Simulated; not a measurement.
# Y2Se6Ag2Ba2Rh, a composed functional: a self-consistent calculation at fixed positions

Program: an electronic-structure code (development build), plane waves with its own PAW datasets. The cell is a crystal's, with a point defect. It was generated, and needn't be a real material.

## Input

Lengths are in Å, energies in eV and positions fractional. Keys for the starting density, mixing and convergence are left out.

```yaml
crystal:
  lattice:
    - [4.291294, 0.032491, 0.003877]
    - [2.091879, -7.164557, 0.003695]
    - [-0.009728, 0.002663, -10.724031]
  atoms:
    - { symbol: "Y", position: [0.983359, 0.005457, 0.003056] }
    - { symbol: "Y", position: [0.008111, 0.006322, 0.495597] }
    - { symbol: Se, position: [0.650291, 0.706017, 0.961248] }
    - { symbol: Se, position: [0.356887, 0.280347, 0.459505] }
    - { symbol: Se, position: [0.361351, 0.291884, 0.053092] }
    - { symbol: Se, position: [0.652876, 0.7134, 0.559367] }
    - { symbol: Ag, position: [0.561525, 0.930741, 0.750876] }
    - { symbol: Ag, position: [0.479217, 0.059764, 0.25182] }
    - { symbol: Se, position: [0.09713, 0.848154, 0.227706] }
    - { symbol: Se, position: [0.90679, 0.172939, 0.75845] }
    - { symbol: Ba, position: [0.24201, 0.494524, 0.748519] }
    - { symbol: Ba, position: [0.761293, 0.47963, 0.256139] }
    - { symbol: Rh, position: [0.334634, 0.571322, 0.477561], spin: 1.0 }
kpoints:
  mp_grid: { grid: [4, 3, 2], shift: [0.5, 0.5, 0.0] }
magnetization:
  spin_polarized: true
scf:
  occupations: { method: fermi_dirac }
hamiltonian:
  pseudopotentials: { kind: paw }
  xc: { exchange: rpbe, correlation: pbe }
basis:
  ecutwfc: 420
```

## Result

- Free energy: -74102.0124 eV per cell, -5700.1548 eV per atom (its zero depends on the PAW datasets)
- Energy extrapolated to zero smearing: -74101.9367 eV per cell
- Valence electrons: 193
- k-points at the start of the run: 12
- Spin: collinear, with every site's spin moment under 0.01 μB

Electrons near each atom are the smooth valence density's integral over a sphere (radii in Å: Y 1.40, Se 1.40, Ag 1.40, Ba 1.40, Rh 1.40). The spheres may overlap, only waves up to 11 Å⁻¹ are summed, and the values aren't ionic charges.

| Atom | Electrons |
|---|---|
| Y 1 | 8.78 |
| Y 2 | 8.75 |
| Se 3 | 15.00 |
| Se 4 | 15.46 |
| Se 5 | 15.05 |
| Se 6 | 15.48 |
| Ag 7 | 18.06 |
| Ag 8 | 18.11 |
| Se 9 | 15.16 |
| Se 10 | 15.11 |
| Ba 11 | 7.40 |
| Ba 12 | 7.38 |
| Rh 13 | 16.85 |

Long-wave Fourier components of the smooth valence density, as its integral over the cell times exp(-iG·r), in electrons:

| h k l | d, Å | Re | Im |
|---|---|---|---|
| 0 0 1 | 10.724 | -13.4 | -2.24 |
| 0 1 0 | 7.180 | 22.2 | 4.53 |
| 0 1 -1 | 5.968 | 18.8 | -3.57 |
| 0 1 1 | 5.965 | 8.20 | -5.09 |
| 0 0 2 | 5.362 | 2.59 | -2.02 |
| 0 1 -2 | 4.297 | -41.7 | 9.06 |
| 0 1 2 | 4.295 | -34.2 | 2.46 |
| 1 0 0 | 4.128 | -31.1 | -6.52 |
| 1 1 0 | 4.094 | -13.9 | 8.96 |
| 1 0 -1 | 3.855 | 32.8 | 10.0 |
| 1 0 1 | 3.851 | -17.0 | 13.9 |
| 1 1 -1 | 3.828 | -24.0 | -1.78 |
| 1 1 1 | 3.823 | 10.2 | -10.1 |
| 0 2 0 | 3.590 | -5.38 | -7.60 |

This state isn't known to be the ground state.
